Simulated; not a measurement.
# Cl6K2Mn, a composed functional: a self-consistent calculation at fixed positions

Program: an electronic-structure code (development build), plane waves with its own PAW datasets. The cell is a slab in vacuum. It was generated, and needn't be a real material.

## Input

Lengths are in Å, energies in eV and positions fractional. Keys for the starting density, mixing and convergence are left out.

```yaml
crystal:
  lattice:
    - [6.779924, 0.0, 0.0]
    - [-0.17755, -9.585893, 0.0]
    - [0.0, 0.0, 13.560044]
  atoms:
    - { symbol: Cl, position: [0.120787, 0.878866, 0.06013], spin: 0.0 }
    - { symbol: Cl, position: [0.397838, 0.616173, 0.191768], spin: 0.0 }
    - { symbol: Cl, position: [0.153546, 0.380982, 0.072215], spin: 0.0 }
    - { symbol: Cl, position: [0.386906, 0.145676, 0.188784], spin: 0.0 }
    - { symbol: Cl, position: [0.628845, 0.380564, 0.07126], spin: 0.0 }
    - { symbol: Cl, position: [0.647945, 0.882484, 0.057047], spin: 0.0 }
    - { symbol: K, position: [0.888319, 0.623132, 0.193586], spin: 0.0 }
    - { symbol: K, position: [0.893757, 0.125212, 0.188053], spin: 0.0 }
    - { symbol: Mn, position: [0.387527, 0.375516, 0.193151], spin: 4.5 }
kpoints:
  mp_grid: { grid: [3, 2, 1], shift: [0.0, 0.0, 0.0] }
magnetization:
  spin_polarized: true
scf:
  occupations: { method: cold, width: 0.0202 }
hamiltonian:
  pseudopotentials: { kind: paw }
  xc: { exchange: r2scan, correlation: pbesol }
basis:
  ecutwfc: 500
```

## Result

- Free energy: -13529.2605 eV per cell, -1503.2512 eV per atom (its zero depends on the PAW datasets)
- Energy extrapolated to zero smearing: -13529.2605 eV per cell
- Valence electrons: 75
- k-points at the start of the run: 4
- Spin: collinear
- Total spin moment of the cell: about 3.0 μB

Electrons near each atom are the smooth valence density's integral over a sphere (radii in Å: Cl 1.28, K 1.40, Mn 1.40). The spheres may overlap, only waves up to 11 Å⁻¹ are summed, and the values aren't ionic charges. The spin moments are the program's own, from other spheres that don't overlap.

| Atom | Electrons | Spin moment, μB |
|---|---|---|
| Cl 1 | 6.04 | -0.48 |
| Cl 2 | 6.22 | -0.04 |
| Cl 3 | 6.23 | 0.01 |
| Cl 4 | 6.25 | -0.02 |
| Cl 5 | 6.22 | 0.01 |
| Cl 6 | 6.02 | -0.51 |
| K 7 | 7.79 | 0.00 |
| K 8 | 7.79 | 0.00 |
| Mn 9 | 14.27 | 3.59 |

Long-wave Fourier components of the smooth valence density, as the integral over the cell of the density times exp(-iG·r), in electrons:

| h k l | d, Å | Re | Im |
|---|---|---|---|
| 0 0 1 | 13.560 | 41.8 | -52.8 |
| 0 1 0 | 9.586 | -10.9 | -10.7 |
| 0 1 1 | 7.827 | -13.6 | 7.16 |
| 0 1 -1 | 7.827 | 7.23 | -14.5 |
| 0 0 2 | 6.780 | -13.4 | -46.0 |
| 1 0 0 | 6.779 | -8.28 | -6.93 |
| 1 0 1 | 6.063 | -9.24 | 5.39 |
| 1 0 -1 | 6.063 | 3.86 | -9.70 |
| 1 -1 0 | 5.584 | 16.3 | -1.17 |
| 0 1 2 | 5.535 | 1.02 | 15.4 |
| 0 1 -2 | 5.535 | 16.8 | 0.72 |
| 1 1 0 | 5.487 | 1.41 | 15.2 |
| 1 -1 1 | 5.163 | 5.51 | -14.3 |
| 1 -1 -1 | 5.163 | 7.81 | 13.7 |

This state isn't known to be the ground state.
